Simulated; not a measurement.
# Mn3Ge, PBE: a self-consistent calculation at fixed positions

Program: an electronic-structure code (development build), plane waves with its own PAW datasets. The cell is a crystal's, with a point defect. It was generated, and needn't be a real material.

## Input

Lengths are in Å, energies in eV and positions fractional. Keys for the starting density, mixing and convergence are left out.

```yaml
crystal:
  lattice:
    - [3.832939, 0.009866, -0.02881]
    - [0.009866, 3.868938, -0.031451]
    - [-0.02881, -0.031451, 3.845985]
  atoms:
    - { symbol: Mn, position: [0.000508, 0.025159, 0.996568] }
    - { symbol: Ge, position: [0.917473, 0.517749, 0.506001] }
    - { symbol: Mn, position: [0.508235, 0.004483, 0.448069] }
    - { symbol: Mn, position: [0.454528, 0.479222, 0.088726] }
kpoints:
  mp_grid: { grid: [5, 5, 5], shift: [0.5, 0.5, 0.5] }
magnetization:
  spin_polarized: false
scf:
  occupations: { method: fermi_dirac }
  lower_state_search: "off"
hamiltonian:
  pseudopotentials: { kind: paw }
  xc: pbe
basis:
  ecutwfc: 420
```

## Result

- Free energy: -15989.6523 eV per cell, -3997.4131 eV per atom (its zero depends on the PAW datasets)
- Energy extrapolated to zero smearing: -15989.5115 eV per cell
- Valence electrons: 59
- k-points at the start of the run: 63
- Spin: not polarised

Electrons near each atom are the smooth valence density's integral over a sphere (radii in Å: Mn 1.40, Ge 1.40). The spheres may overlap, only waves up to 11 Å⁻¹ are summed, and the values aren't ionic charges.

| Atom | Electrons |
|---|---|
| Mn 1 | 14.50 |
| Ge 2 | 13.19 |
| Mn 3 | 14.70 |
| Mn 4 | 14.69 |

Long-wave Fourier components of the smooth valence density, as the integral over the cell of the density times exp(-iG·r), in electrons:

| h k l | d, Å | Re | Im |
|---|---|---|---|
| 0 1 0 | 3.869 | 0.97 | -2.55 |
| 0 0 1 | 3.845 | -0.22 | -9.47 |
| 1 0 0 | 3.833 | -1.90 | 2.66 |
| 0 1 -1 | 2.750 | 2.07 | -5.31 |
| 1 0 -1 | 2.735 | 4.62 | -16.1 |
| 1 1 0 | 2.729 | 0.42 | -0.43 |
| 1 -1 0 | 2.716 | 2.14 | -2.12 |
| 0 1 1 | 2.705 | 0.52 | -1.52 |
| 1 0 1 | 2.695 | 1.62 | 1.25 |
| 1 1 -1 | 2.249 | 27.7 | 5.52 |
| 1 -1 1 | 2.219 | 30.0 | 5.04 |
| 1 -1 -1 | 2.218 | 28.3 | 8.57 |
| 1 1 1 | 2.203 | 31.4 | 2.49 |
| 0 2 0 | 1.934 | 27.8 | -2.34 |

This state isn't known to be the ground state. Spin polarisation was switched off, and a magnetic state may lie much lower.
